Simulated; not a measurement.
# Pd2Ni2F8, r2SCAN +U: a self-consistent calculation at fixed positions

Program: an electronic-structure code (development build), plane waves with its own PAW datasets. The cell is a known structure type with other elements put in, at an estimated volume. It was generated, and needn't be a real material.

## Input

Lengths are in Å, energies in eV and positions fractional. Keys for the starting density, mixing and convergence are left out.

```yaml
crystal:
  lattice:
    - [3.29026127, 0.0, 0.0]
    - [0.0, 3.29026127, 0.0]
    - [0.0, 0.0, 11.61161598]
  atoms:
    - { symbol: Pd, position: [0.0, 0.0, 0.0] }
    - { symbol: Pd, position: [0.0, 0.0, 0.5] }
    - { symbol: Ni, position: [0.5, 0.5, 0.25] }
    - { symbol: Ni, position: [0.5, 0.5, 0.75] }
    - { symbol: F, position: [0.5, 0.0, 0.25] }
    - { symbol: F, position: [0.5, 0.0, 0.75] }
    - { symbol: F, position: [0.0, 0.5, 0.25] }
    - { symbol: F, position: [0.0, 0.5, 0.75] }
    - { symbol: F, position: [0.5, 0.5, 0.1075] }
    - { symbol: F, position: [0.5, 0.5, 0.6075] }
    - { symbol: F, position: [0.5, 0.5, 0.3925] }
    - { symbol: F, position: [0.5, 0.5, 0.8925] }
kpoints:
  mp_grid: { grid: [6, 6, 2], shift: [0.5, 0.5, 0.0] }
magnetization:
  spin_polarized: true
scf:
  occupations: { method: fermi_dirac, width: 0.065 }
hamiltonian:
  pseudopotentials: { kind: paw }
  xc: r2scan
  hubbard:
    projectors: all-electron-ortho-atomic
    sites: [{ species: Ni, l: d, u_eff: 5.21 }]
basis:
  ecutwfc: 500
```

## Result

- Free energy: -32123.0233 eV per cell, -2676.9186 eV per atom (its zero depends on the PAW datasets)
- Energy extrapolated to zero smearing: -32123.0034 eV per cell
- Valence electrons: 128
- k-points at the start of the run: 12
- Spin: collinear
- Total spin moment of the cell: about 0.0 μB

Electrons near each atom are the smooth valence density's integral over a sphere (radii in Å: Pd 1.40, Ni 1.38, F 0.96). The spheres may overlap, only waves up to 11 Å⁻¹ are summed, and the values aren't ionic charges. The spin moments are the program's own, from other spheres that don't overlap.

| Atom | Electrons | Spin moment, μB |
|---|---|---|
| Pd 1 | 16.78 | 0.86 |
| Pd 2 | 16.78 | 0.86 |
| Ni 3 | 22.79 | -0.97 |
| Ni 4 | 22.79 | -0.97 |
| F 5 | 7.06 | 0.02 |
| F 6 | 7.06 | 0.02 |
| F 7 | 7.06 | 0.02 |
| F 8 | 7.06 | 0.02 |
| F 9 | 6.84 | 0.06 |
| F 10 | 6.84 | 0.06 |
| F 11 | 6.84 | 0.06 |
| F 12 | 6.84 | 0.06 |

Long-wave Fourier components of the smooth valence density, as its integral over the cell times exp(-iG·r), in electrons:

| h k l | d, Å | Re | Im |
|---|---|---|---|
| 0 0 2 | 5.806 | -21.7 | 0.00 |
| 0 1 0 | 3.290 | -25.6 | 0.00 |
| 1 0 0 | 3.290 | -25.6 | 0.00 |
| 0 0 4 | 2.903 | 50.8 | 0.00 |
| 0 1 2 | 2.862 | 43.9 | 0.00 |
| 0 1 -2 | 2.862 | 43.9 | 0.00 |
| 1 0 2 | 2.862 | 43.9 | 0.00 |
| 1 0 -2 | 2.862 | 43.9 | 0.00 |
| 1 1 0 | 2.327 | 41.6 | 0.00 |
| 1 -1 0 | 2.327 | 41.6 | 0.00 |
| 0 1 4 | 2.177 | 10.6 | 0.00 |
| 0 1 -4 | 2.177 | 10.6 | 0.00 |
| 1 0 4 | 2.177 | 10.6 | 0.00 |
| 1 0 -4 | 2.177 | 10.6 | 0.00 |

This state isn't known to be the ground state.
